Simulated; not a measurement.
# Cd2Pr, a composed functional: a self-consistent calculation at fixed positions

Program: an electronic-structure code (development build), plane waves with its own PAW datasets. The cell is a known structure type with other elements put in, then strained and with its atoms displaced. It was generated, and needn't be a real material.

## Input

Lengths are in Å, energies in eV and positions fractional. Keys for the starting density, mixing and convergence are left out.

```yaml
crystal:
  lattice:
    - [2.529549, 4.298248, 0.005259]
    - [-2.523514, 4.294763, -0.013584]
    - [0.013601, -0.003469, 3.616214]
  atoms:
    - { symbol: Cd, position: [0.34965, 0.324937, 0.462287] }
    - { symbol: Cd, position: [0.702211, 0.644045, 0.542454] }
    - { symbol: Pr, position: [0.036859, 0.961058, 0.992124] }
kpoints:
  mp_grid: { grid: [4, 4, 5], shift: [0.0, 0.0, 0.0] }
magnetization:
  spin_polarized: false
scf:
  occupations: { method: methfessel_paxton, width: 0.0105 }
  lower_state_search: "off"
hamiltonian:
  pseudopotentials: { kind: paw }
  xc: { exchange: { b88: 0.67, rpbe: 0.33 }, correlation: lyp }
basis:
  ecutwfc: 420
```

## Result

- Free energy: -23481.9871 eV per cell, -7827.3290 eV per atom (its zero depends on the PAW datasets)
- Energy extrapolated to zero smearing: -23481.9871 eV per cell
- Valence electrons: 53
- k-points at the start of the run: 42
- Spin: not polarised

Electrons near each atom are the smooth valence density's integral over a sphere (radii in Å: Cd 1.40, Pr 1.40). The spheres may overlap, only waves up to 11 Å⁻¹ are summed, and the values aren't ionic charges.

| Atom | Electrons |
|---|---|
| Cd 1 | 18.85 |
| Cd 2 | 18.85 |
| Pr 3 | 10.43 |

Long-wave Fourier components of the smooth valence density, as its integral over the cell times exp(-iG·r), in electrons:

| h k l | d, Å | Re | Im |
|---|---|---|---|
| 1 0 0 | 4.358 | -6.28 | 0.44 |
| 0 1 0 | 4.353 | -9.40 | 0.34 |
| 1 1 0 | 4.296 | -8.40 | 1.21 |
| 0 0 1 | 3.616 | -22.2 | 0.79 |
| 0 1 -1 | 2.792 | 23.5 | 3.06 |
| 1 0 1 | 2.791 | 10.2 | -1.85 |
| 1 0 -1 | 2.776 | 21.3 | -3.83 |
| 0 1 1 | 2.772 | 12.6 | 2.09 |
| 1 1 -1 | 2.769 | 12.1 | -0.55 |
| 1 1 1 | 2.764 | 22.9 | -1.15 |
| 1 -1 0 | 2.526 | 26.4 | -7.97 |
| 2 1 0 | 2.493 | 26.6 | -6.14 |
| 1 2 0 | 2.490 | 27.2 | 1.80 |
| 2 0 0 | 2.179 | -8.75 | 2.50 |

This state isn't known to be the ground state.
